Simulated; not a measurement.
# Ag2Te2S, r2SCAN: a self-consistent calculation at fixed positions

Program: an electronic-structure code (development build), plane waves with its own PAW datasets. The cell is a known structure type with other elements put in, at an estimated volume. It was generated, and needn't be a real material.

## Input

Lengths are in Å, energies in eV and positions fractional. Keys for the starting density, mixing and convergence are left out.

```yaml
crystal:
  lattice:
    - [0.0, -2.063034, 3.467291]
    - [0.844697, -1.88218, -3.467291]
    - [9.63551, 0.0, 0.0]
  atoms:
    - { symbol: Ag, position: [0.608, 0.216, 0.176] }
    - { symbol: Ag, position: [0.392, 0.784, 0.824] }
    - { symbol: Te, position: [0.212, 0.424, 0.364] }
    - { symbol: Te, position: [0.788, 0.576, 0.636] }
    - { symbol: S, position: [0.0, 0.0, 0.0] }
kpoints:
  mp_grid: { grid: [5, 5, 2], shift: [0.0, 0.5, 0.0] }
magnetization:
  spin_polarized: false
scf:
  occupations: { method: gaussian, width: 0.0544 }
  lower_state_search: "off"
hamiltonian:
  pseudopotentials: { kind: paw }
  xc: r2scan
basis:
  ecutwfc: 500
```

## Result

- Free energy: -30102.5751 eV per cell, -6020.5150 eV per atom (its zero depends on the PAW datasets)
- Energy extrapolated to zero smearing: -30102.5701 eV per cell
- Valence electrons: 76
- k-points at the start of the run: 18
- Spin: not polarised

Electrons near each atom are the smooth valence density's integral over a sphere (radii in Å: Ag 1.40, Te 1.40, S 1.32). The spheres may overlap, only waves up to 11 Å⁻¹ are summed, and the values aren't ionic charges.

| Atom | Electrons |
|---|---|
| Ag 1 | 17.89 |
| Ag 2 | 17.89 |
| Te 3 | 13.92 |
| Te 4 | 13.92 |
| S 5 | 5.11 |

Long-wave Fourier components of the smooth valence density, as its integral over the cell times exp(-iG·r), in electrons:

| h k l | d, Å | Re | Im |
|---|---|---|---|
| 0 0 1 | 9.350 | 2.14 | 0.00 |
| 0 0 2 | 4.675 | -18.0 | 0.00 |
| 0 1 1 | 3.467 | -13.4 | 0.00 |
| 1 -1 0 | 3.467 | -13.4 | 0.00 |
| 1 0 0 | 3.467 | -13.4 | 0.00 |
| 0 1 0 | 3.390 | -9.30 | 0.00 |
| 1 -1 -1 | 3.390 | -9.28 | 0.00 |
| 1 0 1 | 3.390 | -9.28 | 0.00 |
| 0 1 2 | 3.127 | -9.66 | 0.00 |
| 1 -1 1 | 3.127 | -9.71 | 0.00 |
| 1 0 -1 | 3.127 | -9.71 | 0.00 |
| 0 0 3 | 3.117 | -6.51 | 0.00 |
| 0 1 -1 | 2.966 | 43.9 | 0.00 |
| 1 0 2 | 2.966 | 43.9 | 0.00 |

This state isn't known to be the ground state.
